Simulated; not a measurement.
# Sb4F12, PBE: a self-consistent calculation at fixed positions

Program: an electronic-structure code (development build), plane waves with its own PAW datasets. The cell is strained, with displaced atoms. It was generated, and needn't be a real material.

## Input

Lengths are in Å, energies in eV and positions fractional. Keys for the starting density, mixing and convergence are left out.

```yaml
crystal:
  lattice:
    - [7.44289, 3.712055, 0.077981]
    - [2.489745, -3.729536, 0.014534]
    - [-0.067844, -0.016728, -7.175577]
  atoms:
    - { symbol: Sb, position: [0.09485, 0.731626, 0.742392] }
    - { symbol: Sb, position: [0.601753, 0.226253, 0.788466] }
    - { symbol: Sb, position: [0.411687, 0.79113, 0.247096] }
    - { symbol: Sb, position: [0.881065, 0.361377, 0.228455] }
    - { symbol: F, position: [0.324229, 0.403443, 0.73523] }
    - { symbol: F, position: [0.766866, 0.915104, 0.736509] }
    - { symbol: F, position: [0.329018, 0.237942, 0.279126] }
    - { symbol: F, position: [0.870262, 0.770358, 0.234346] }
    - { symbol: F, position: [0.98725, 0.440978, 0.922631] }
    - { symbol: F, position: [0.527381, 0.911065, 0.912964] }
    - { symbol: F, position: [0.014538, 0.460881, 0.578647] }
    - { symbol: F, position: [0.538938, 0.910267, 0.565253] }
    - { symbol: F, position: [0.215775, 0.841749, 0.078265] }
    - { symbol: F, position: [0.706873, 0.3163, 0.091883] }
    - { symbol: F, position: [0.215906, 0.798622, 0.435678] }
    - { symbol: F, position: [0.714983, 0.319016, 0.417208] }
kpoints:
  mp_grid: { grid: [2, 4, 3], shift: [0.5, 0.5, 0.0] }
magnetization:
  spin_polarized: false
scf:
  occupations: { method: fermi_dirac }
  lower_state_search: "off"
hamiltonian:
  pseudopotentials: { kind: paw }
  xc: pbe
basis:
  ecutwfc: 420
```

## Result

- Free energy: -35638.6428 eV per cell, -2227.4152 eV per atom (its zero depends on the PAW datasets)
- Energy extrapolated to zero smearing: -35638.6428 eV per cell
- Valence electrons: 144
- k-points at the start of the run: 12
- Spin: not polarised

Electrons near each atom are the smooth valence density's integral over a sphere (radii in Å: Sb 1.40, F 0.96). The spheres may overlap, only waves up to 11 Å⁻¹ are summed, and the values aren't ionic charges.

| Atom | Electrons |
|---|---|
| Sb 1 | 12.99 |
| Sb 2 | 13.39 |
| Sb 3 | 12.89 |
| Sb 4 | 13.92 |
| F 5 | 6.65 |
| F 6 | 6.77 |
| F 7 | 6.67 |
| F 8 | 6.79 |
| F 9 | 6.69 |
| F 10 | 6.78 |
| F 11 | 6.76 |
| F 12 | 6.66 |
| F 13 | 6.70 |
| F 14 | 6.86 |
| F 15 | 6.67 |
| F 16 | 6.72 |

Long-wave Fourier components of the smooth valence density, as the integral over the cell of the density times exp(-iG·r), in electrons:

| h k l | d, Å | Re | Im |
|---|---|---|---|
| 1 0 0 | 8.250 | -2.31 | 4.76 |
| 0 0 1 | 7.175 | 1.69 | -0.52 |
| 1 0 -1 | 5.463 | -0.13 | 5.99 |
| 1 0 1 | 5.366 | -0.52 | 3.81 |
| 0 1 0 | 4.449 | -3.58 | 4.44 |
| 1 1 0 | 4.139 | 1.41 | 3.93 |
| 2 0 0 | 4.125 | 0.48 | 1.46 |
| 0 1 -1 | 3.788 | 1.01 | -6.34 |
| 0 1 1 | 3.774 | 0.57 | -0.75 |
| 1 -1 0 | 3.725 | -50.9 | -8.18 |
| 1 1 -1 | 3.606 | 41.6 | 6.27 |
| 2 0 -1 | 3.605 | -36.1 | -14.8 |
| 0 0 2 | 3.587 | -34.9 | -0.47 |
| 1 1 1 | 3.565 | -37.0 | -13.3 |

This state isn't known to be the ground state.
